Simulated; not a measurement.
# Ga2Se, B3LYP: a self-consistent calculation at fixed positions

Program: an electronic-structure code (development build), plane waves with its own PAW datasets. The cell is a known structure type with other elements put in, at an estimated volume. It was generated, and needn't be a real material.

## Input

Lengths are in Å, energies in eV and positions fractional. Keys for the starting density, mixing and convergence are left out.

```yaml
crystal:
  lattice:
    - [4.186133, 0.0, 0.0]
    - [-2.093066, 3.625299, 0.0]
    - [0.0, 0.0, 4.192001]
  atoms:
    - { symbol: Ga, position: [0.3333, 0.6667, 0.5] }
    - { symbol: Ga, position: [0.6666, 0.3333, 0.5] }
    - { symbol: Se, position: [0.0, 0.0, 0.0] }
kpoints:
  mp_grid: { grid: [3, 3, 3], shift: [0, 0, 0] }
magnetization:
  spin_polarized: false
scf:
  occupations: { method: fermi_dirac, width: 0.0602 }
hamiltonian:
  pseudopotentials: { kind: paw }
  xc: b3lyp
basis:
  ecutwfc: 420
```

## Result

The hybrid ran on the mesh above. Its free energy and density were then corrected to a 5×5×4 mesh, by adding the change that a BLYP run showed between the two meshes.

- Free energy: -13062.0136 eV per cell, -4354.0045 eV per atom (its zero depends on the PAW datasets)
- Valence electrons: 42
- k-points at the start of the run: 8
- Spin: not polarised

Electrons near each atom are the smooth valence density's integral over a sphere (radii in Å: Ga 1.40, Se 1.40). The spheres may overlap, only waves up to 11 Å⁻¹ are summed, and the values aren't ionic charges.

| Atom | Electrons |
|---|---|
| Ga 1 | 12.07 |
| Ga 2 | 12.07 |
| Se 3 | 14.90 |

Long-wave Fourier components of the smooth valence density, as its integral over the cell times exp(-iG·r), in electrons:

| h k l | d, Å | Re | Im |
|---|---|---|---|
| 0 0 1 | 4.192 | -8.04 | 0.00 |
| 0 1 0 | 3.625 | 2.27 | 0.00 |
| 1 0 0 | 3.625 | 2.26 | 0.00 |
| 1 -1 0 | 3.625 | 2.26 | 0.00 |
| 0 1 1 | 2.742 | 18.9 | 0.00 |
| 0 1 -1 | 2.742 | 18.9 | 0.00 |
| 1 0 1 | 2.742 | 18.9 | 0.00 |
| 1 0 -1 | 2.742 | 18.9 | 0.00 |
| 1 -1 1 | 2.742 | 18.9 | 0.00 |
| 1 -1 -1 | 2.742 | 18.9 | 0.00 |
| 0 0 2 | 2.096 | 22.8 | 0.00 |
| 1 1 0 | 2.093 | 22.4 | 0.00 |
| 1 -2 0 | 2.093 | 22.4 | 0.00 |
| 2 -1 0 | 2.093 | 22.4 | 0.01 |

This state isn't known to be the ground state.
